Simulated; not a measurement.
# Os4Se8, r2SCAN: a self-consistent calculation at fixed positions

Program: an electronic-structure code (development build), plane waves with its own PAW datasets. The cell is a known structure type with other elements put in, at an estimated volume. It was generated, and needn't be a real material.

## Input

Lengths are in Å, energies in eV and positions fractional. Keys for the starting density, mixing and convergence are left out.

```yaml
crystal:
  lattice:
    - [5.974319, 0.0, 0.0]
    - [0.0, 5.974319, 0.0]
    - [0.0, 0.0, 5.974319]
  atoms:
    - { symbol: Os, position: [0.0, 0.0, 0.0] }
    - { symbol: Os, position: [0.5, 0.0, 0.5] }
    - { symbol: Os, position: [0.5, 0.5, 0.0] }
    - { symbol: Os, position: [0.0, 0.5, 0.5] }
    - { symbol: Se, position: [0.384, 0.384, 0.384] }
    - { symbol: Se, position: [0.116, 0.616, 0.884] }
    - { symbol: Se, position: [0.884, 0.116, 0.616] }
    - { symbol: Se, position: [0.616, 0.884, 0.116] }
    - { symbol: Se, position: [0.616, 0.616, 0.616] }
    - { symbol: Se, position: [0.884, 0.384, 0.116] }
    - { symbol: Se, position: [0.116, 0.884, 0.384] }
    - { symbol: Se, position: [0.384, 0.116, 0.884] }
kpoints:
  mp_grid: { grid: [3, 3, 3], shift: [0.5, 0.5, 0.5] }
magnetization:
  spin_polarized: false
scf:
  occupations: { method: methfessel_paxton, width: 0.2034 }
  lower_state_search: "off"
hamiltonian:
  pseudopotentials: { kind: paw }
  xc: r2scan
basis:
  ecutwfc: 500
```

## Result

- Free energy: -89418.5672 eV per cell, -7451.5473 eV per atom (its zero depends on the PAW datasets)
- Energy extrapolated to zero smearing: -89418.5672 eV per cell
- Valence electrons: 192
- k-points at the start of the run: 4
- Spin: not polarised

Electrons near each atom are the smooth valence density's integral over a sphere (radii in Å: Os 1.40, Se 1.40). The spheres may overlap, only waves up to 11 Å⁻¹ are summed, and the values aren't ionic charges.

| Atom | Electrons |
|---|---|
| Os 1 | 15.10 |
| Os 2 | 15.10 |
| Os 3 | 15.10 |
| Os 4 | 15.10 |
| Se 5 | 15.33 |
| Se 6 | 15.33 |
| Se 7 | 15.33 |
| Se 8 | 15.33 |
| Se 9 | 15.33 |
| Se 10 | 15.33 |
| Se 11 | 15.33 |
| Se 12 | 15.33 |

Long-wave Fourier components of the smooth valence density, as the integral over the cell of the density times exp(-iG·r), in electrons:

| h k l | d, Å | Re | Im |
|---|---|---|---|
| 1 1 1 | 3.449 | 2.57 | 0.00 |
| 1 1 -1 | 3.449 | 2.57 | 0.00 |
| 1 -1 1 | 3.449 | 2.57 | 0.00 |
| 1 -1 -1 | 3.449 | 2.57 | 0.00 |
| 0 0 2 | 2.987 | 46.1 | 0.00 |
| 0 2 0 | 2.987 | 46.1 | 0.00 |
| 2 0 0 | 2.987 | 46.1 | 0.00 |
| 0 2 1 | 2.672 | 52.8 | 0.00 |
| 0 2 -1 | 2.672 | -52.8 | 0.00 |
| 1 0 2 | 2.672 | 52.8 | 0.00 |
| 1 0 -2 | 2.672 | -52.8 | 0.00 |
| 2 1 0 | 2.672 | 52.8 | 0.00 |
| 2 -1 0 | 2.672 | -52.8 | 0.00 |
| 1 2 1 | 2.439 | -36.9 | 0.00 |

This state isn't known to be the ground state.
